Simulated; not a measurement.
# Pd3LuB, PBE with spin-orbit coupling: a self-consistent calculation at fixed positions

Program: an electronic-structure code (development build), plane waves with its own PAW datasets. The cell is strained, with displaced atoms. It was generated, and needn't be a real material.

## Input

Lengths are in Å, energies in eV and positions fractional. Keys for the starting density, mixing and convergence are left out.

```yaml
crystal:
  lattice:
    - [4.110435, -0.066173, -0.019599]
    - [-0.066173, 4.175226, 0.001709]
    - [-0.019599, 0.001709, 4.272414]
  atoms:
    - { symbol: Pd, position: [0.998326, 0.515098, 0.465097], spin: 1, spin_axis: [-0.00459, 0.0004, 0.99999] }
    - { symbol: Pd, position: [0.514767, 0.983946, 0.487257], spin: 1, spin_axis: [-0.00459, 0.0004, 0.99999] }
    - { symbol: Pd, position: [0.484317, 0.505201, 0.982415], spin: 1, spin_axis: [-0.00459, 0.0004, 0.99999] }
    - { symbol: Lu, position: [0.000211, 0.005391, 0.991776] }
    - { symbol: B, position: [0.480554, 0.510354, 0.486165] }
kpoints:
  mp_grid: { grid: [5, 4, 4], shift: [0.0, 0.5, 0.5] }
magnetization:
  noncollinear: true
  spin_orbit: true
scf:
  occupations: { method: fermi_dirac }
hamiltonian:
  pseudopotentials: { kind: paw_fr }
  xc: pbe
basis:
  ecutwfc: 420
```

## Result

- Free energy: -35832.9714 eV per cell, -7166.5943 eV per atom (its zero depends on the PAW datasets)
- Energy extrapolated to zero smearing: -35832.9290 eV per cell
- Valence electrons: 82
- k-points at the start of the run: 80
- Spin: spinor wavefunctions, with every site's spin moment under 0.01 μB

Electrons near each atom are the smooth valence density's integral over a sphere (radii in Å: Pd 1.40, Lu 1.40, B 1.15). The spheres may overlap, only waves up to 11 Å⁻¹ are summed, and the values aren't ionic charges.

| Atom | Electrons |
|---|---|
| Pd 1 | 17.67 |
| Pd 2 | 17.63 |
| Pd 3 | 17.57 |
| Lu 4 | 22.90 |
| B 5 | 3.41 |

Long-wave Fourier components of the smooth valence density, as its integral over the cell times exp(-iG·r), in electrons:

| h k l | d, Å | Re | Im |
|---|---|---|---|
| 0 0 1 | 4.272 | 4.11 | -1.83 |
| 0 1 0 | 4.174 | 3.83 | 2.71 |
| 1 0 0 | 4.109 | 4.00 | -0.21 |
| 0 1 1 | 2.986 | 6.95 | -1.24 |
| 0 1 -1 | 2.985 | 6.28 | -3.84 |
| 1 -1 0 | 2.976 | 6.98 | 3.36 |
| 1 0 -1 | 2.975 | 6.87 | -0.28 |
| 1 0 1 | 2.948 | 7.28 | -4.03 |
| 1 1 0 | 2.882 | 6.73 | 1.10 |
| 1 -1 -1 | 2.450 | 42.4 | -3.90 |
| 1 -1 1 | 2.434 | 41.7 | 5.21 |
| 1 1 -1 | 2.396 | 41.4 | -5.13 |
| 1 1 1 | 2.383 | 41.4 | 3.83 |
| 0 0 2 | 2.136 | 37.1 | 7.99 |

This state isn't known to be the ground state.
